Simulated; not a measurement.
# RhAs, PBEsol: a self-consistent calculation at fixed positions

Program: an electronic-structure code (development build), plane waves with its own PAW datasets. The cell is a known structure type with other elements put in, at an estimated volume. It was generated, and needn't be a real material.

## Input

Lengths are in Å, energies in eV and positions fractional. Keys for the starting density, mixing and convergence are left out.

```yaml
crystal:
  lattice:
    - [0.0, 2.59733585, 2.59733585]
    - [2.59733585, 0.0, 2.59733585]
    - [2.59733585, 2.59733585, 0.0]
  atoms:
    - { symbol: Rh, position: [0.0, 0.0, 0.0], spin: 4.0 }
    - { symbol: As, position: [0.5, 0.5, 0.5] }
kpoints:
  mp_grid: { grid: [6, 6, 6], shift: [0.0, 0.0, 0.0] }
magnetization:
  spin_polarized: true
scf:
  occupations: { method: fermi_dirac }
hamiltonian:
  pseudopotentials: { kind: paw }
  xc: pbesol
basis:
  ecutwfc: 420
```

## Result

- Free energy: -11151.7465 eV per cell, -5575.8733 eV per atom (its zero depends on the PAW datasets)
- Energy extrapolated to zero smearing: -11151.7134 eV per cell
- Valence electrons: 32
- k-points at the start of the run: 16
- Spin: collinear, with every site's spin moment under 0.01 μB

Electrons near each atom are the smooth valence density's integral over a sphere (radii in Å: Rh 1.40, As 1.40). The spheres may overlap, only waves up to 11 Å⁻¹ are summed, and the values aren't ionic charges.

| Atom | Electrons |
|---|---|
| Rh 1 | 16.26 |
| As 2 | 14.06 |

Long-wave Fourier components of the smooth valence density, as the integral over the cell of the density times exp(-iG·r), in electrons:

| h k l | d, Å | Re | Im |
|---|---|---|---|
| 0 0 1 | 2.999 | 0.72 | 0.00 |
| 0 1 0 | 2.999 | 0.72 | 0.00 |
| 1 0 0 | 2.999 | 0.72 | 0.00 |
| 1 1 1 | 2.999 | 0.72 | 0.00 |
| 0 1 1 | 2.597 | 18.3 | 0.00 |
| 1 0 1 | 2.597 | 18.3 | 0.00 |
| 1 1 0 | 2.597 | 18.3 | 0.00 |
| 0 1 -1 | 1.837 | 12.3 | 0.00 |
| 1 0 -1 | 1.837 | 12.3 | 0.00 |
| 1 1 2 | 1.837 | 12.3 | 0.00 |
| 1 2 1 | 1.837 | 12.3 | 0.00 |
| 1 -1 0 | 1.837 | 12.3 | 0.00 |
| 2 1 1 | 1.837 | 12.3 | 0.00 |
| 0 1 2 | 1.566 | -1.21 | 0.00 |

This state isn't known to be the ground state.
